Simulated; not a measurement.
# Cs2Cl6Ti, r2SCAN +U: a self-consistent calculation at fixed positions

Program: an electronic-structure code (development build), plane waves with its own PAW datasets. The cell is a known structure type with other elements put in, then strained and with its atoms displaced. It was generated, and needn't be a real material.

## Input

Lengths are in Å, energies in eV and positions fractional. Keys for the starting density, mixing and convergence are left out.

```yaml
crystal:
  lattice:
    - [-0.009049, 5.174693, 5.143833]
    - [5.177769, 0.048327, 5.086457]
    - [5.166404, 5.105951, 0.059693]
  atoms:
    - { symbol: Cs, position: [0.24569, 0.257567, 0.23691] }
    - { symbol: Cs, position: [0.761112, 0.742964, 0.746841] }
    - { symbol: Cl, position: [0.749975, 0.233797, 0.256189] }
    - { symbol: Cl, position: [0.238039, 0.746921, 0.255175] }
    - { symbol: Cl, position: [0.232984, 0.768316, 0.765165] }
    - { symbol: Cl, position: [0.747114, 0.255816, 0.765573] }
    - { symbol: Cl, position: [0.230993, 0.242312, 0.769015] }
    - { symbol: Cl, position: [0.770964, 0.753846, 0.244735] }
    - { symbol: Ti, position: [0.000747, 0.008738, 0.997758] }
kpoints:
  mp_grid: { grid: [3, 3, 3], shift: [0.5, 0.5, 0.5] }
magnetization:
  spin_polarized: true
scf:
  occupations: { method: fermi_dirac }
hamiltonian:
  pseudopotentials: { kind: paw }
  xc: r2scan
  hubbard:
    projectors: atomic
    sites: [{ species: Ti, l: d, u: 3.51, j: 0.94 }]
    double_counting: amf
basis:
  ecutwfc: 500
```

## Result

- Free energy: -20396.4501 eV per cell, -2266.2722 eV per atom (its zero depends on the PAW datasets)
- Energy extrapolated to zero smearing: -20396.4501 eV per cell
- Valence electrons: 72
- k-points at the start of the run: 14
- Spin: collinear, with every site's spin moment under 0.01 μB

Electrons near each atom are the smooth valence density's integral over a sphere (radii in Å: Cs 1.40, Cl 1.28, Ti 1.40). The spheres may overlap, only waves up to 11 Å⁻¹ are summed, and the values aren't ionic charges.

| Atom | Electrons |
|---|---|
| Cs 1 | 6.69 |
| Cs 2 | 6.69 |
| Cl 3 | 6.19 |
| Cl 4 | 6.19 |
| Cl 5 | 6.20 |
| Cl 6 | 6.19 |
| Cl 7 | 6.22 |
| Cl 8 | 6.20 |
| Ti 9 | 10.61 |

Eigenvalues of the Hubbard occupation matrices (spin up; spin down):

- Ti 9 3d: 0.21 0.23 0.23 0.51 0.52; 0.21 0.23 0.23 0.51 0.52

Long-wave Fourier components of the smooth valence density, as the integral over the cell of the density times exp(-iG·r), in electrons:

| h k l | d, Å | Re | Im |
|---|---|---|---|
| 1 0 0 | 5.971 | 13.1 | 0.03 |
| 1 1 1 | 5.957 | 12.7 | -0.54 |
| 0 1 0 | 5.881 | 10.8 | -0.50 |
| 0 0 1 | 5.864 | 12.0 | -0.01 |
| 0 1 1 | 5.177 | 8.95 | -1.33 |
| 1 0 1 | 5.115 | 8.87 | -0.75 |
| 1 1 0 | 5.084 | 8.98 | 0.58 |
| 2 1 1 | 3.648 | 7.70 | 0.14 |
| 1 -1 0 | 3.646 | 7.49 | -0.94 |
| 1 1 2 | 3.631 | 7.53 | 1.27 |
| 1 2 1 | 3.628 | 7.55 | -0.45 |
| 1 0 -1 | 3.626 | 7.63 | -1.16 |
| 0 1 -1 | 3.565 | 7.25 | -1.43 |
| 1 -1 -1 | 3.123 | 6.43 | 0.10 |

This state isn't known to be the ground state.
